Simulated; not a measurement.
# SiCSc6H12, PBE: a self-consistent calculation at fixed positions

Program: an electronic-structure code (development build), plane waves with its own PAW datasets. The cell is a stack of two films. It was generated, and needn't be a real material.

## Input

Lengths are in Å, energies in eV and positions fractional. Keys for the starting density, mixing and convergence are left out.

```yaml
crystal:
  lattice:
    - [3.351073, -0.003006, 0.151999]
    - [1.678139, -2.851622, 0.114675]
    - [1.005794, -0.295508, 20.596479]
  atoms:
    - { symbol: Si, position: [0.158933, 0.64297, 0.069244] }
    - { symbol: C, position: [0.403649, 0.980193, 0.035298] }
    - { symbol: Sc, position: [0.527002, 0.095392, 0.184359] }
    - { symbol: Sc, position: [0.659049, 0.484205, 0.340824] }
    - { symbol: Sc, position: [0.21331, 0.715943, 0.478201] }
    - { symbol: Sc, position: [0.543967, 0.021098, 0.614827] }
    - { symbol: Sc, position: [0.770858, 0.44584, 0.775169] }
    - { symbol: Sc, position: [0.070613, 0.827358, 0.90168] }
    - { symbol: H, position: [0.83909, 0.409222, 0.234755] }
    - { symbol: H, position: [0.136314, 0.773744, 0.372323] }
    - { symbol: H, position: [0.515028, 0.042616, 0.516014] }
    - { symbol: H, position: [0.852303, 0.402541, 0.655422] }
    - { symbol: H, position: [0.253835, 0.751431, 0.800187] }
    - { symbol: H, position: [0.486448, 0.076221, 0.937728] }
    - { symbol: H, position: [0.090956, 0.747866, 0.163545] }
    - { symbol: H, position: [0.418147, 0.057329, 0.303963] }
    - { symbol: H, position: [0.87394, 0.334269, 0.450451] }
    - { symbol: H, position: [0.136454, 0.800254, 0.596794] }
    - { symbol: H, position: [0.419648, 0.229227, 0.72436] }
    - { symbol: H, position: [0.809499, 0.441544, 0.885244] }
kpoints:
  mp_grid: { grid: [6, 6, 1], shift: [0.5, 0.5, 0.0] }
magnetization:
  spin_polarized: false
scf:
  occupations: { method: fermi_dirac }
  lower_state_search: "off"
hamiltonian:
  pseudopotentials: { kind: paw }
  xc: pbe
basis:
  ecutwfc: 420
```

## Result

- Free energy: -13896.1132 eV per cell, -694.8057 eV per atom (its zero depends on the PAW datasets)
- Energy extrapolated to zero smearing: -13896.0269 eV per cell
- Valence electrons: 86
- k-points at the start of the run: 18
- Spin: not polarised

Electrons near each atom are the smooth valence density's integral over a sphere (radii in Å: Si 1.40, C 1.06, Sc 1.40, H 0.66). The spheres may overlap, only waves up to 11 Å⁻¹ are summed, and the values aren't ionic charges.

| Atom | Electrons |
|---|---|
| Si 1 | 3.77 |
| C 2 | 3.70 |
| Sc 3 | 9.74 |
| Sc 4 | 9.81 |
| Sc 5 | 9.69 |
| Sc 6 | 9.74 |
| Sc 7 | 9.78 |
| Sc 8 | 9.76 |
| H 9 | 0.66 |
| H 10 | 0.76 |
| H 11 | 0.71 |
| H 12 | 0.68 |
| H 13 | 0.79 |
| H 14 | 0.70 |
| H 15 | 0.76 |
| H 16 | 0.71 |
| H 17 | 0.72 |
| H 18 | 0.74 |
| H 19 | 0.66 |
| H 20 | 0.74 |

Long-wave Fourier components of the smooth valence density, as its integral over the cell times exp(-iG·r), in electrons:

| h k l | d, Å | Re | Im |
|---|---|---|---|
| 0 0 1 | 20.524 | -4.36 | 1.76 |
| 0 0 2 | 10.262 | -2.08 | 3.99 |
| 0 0 3 | 6.841 | -6.95 | 3.00 |
| 0 0 4 | 5.131 | -6.06 | 1.02 |
| 0 0 5 | 4.105 | 3.24 | 4.84 |
| 0 0 6 | 3.421 | 3.75 | 4.34 |
| 0 0 7 | 2.932 | -21.6 | -32.9 |
| 1 1 1 | 2.891 | -0.30 | 2.27 |
| 1 0 0 | 2.882 | -8.47 | 2.67 |
| 1 1 0 | 2.881 | 4.01 | 0.90 |
| 1 0 1 | 2.880 | 3.46 | 6.70 |
| 0 1 0 | 2.849 | 2.75 | 4.98 |
| 1 1 2 | 2.845 | 12.7 | 26.5 |
| 0 1 1 | 2.833 | 2.22 | -1.21 |

This state isn't known to be the ground state.
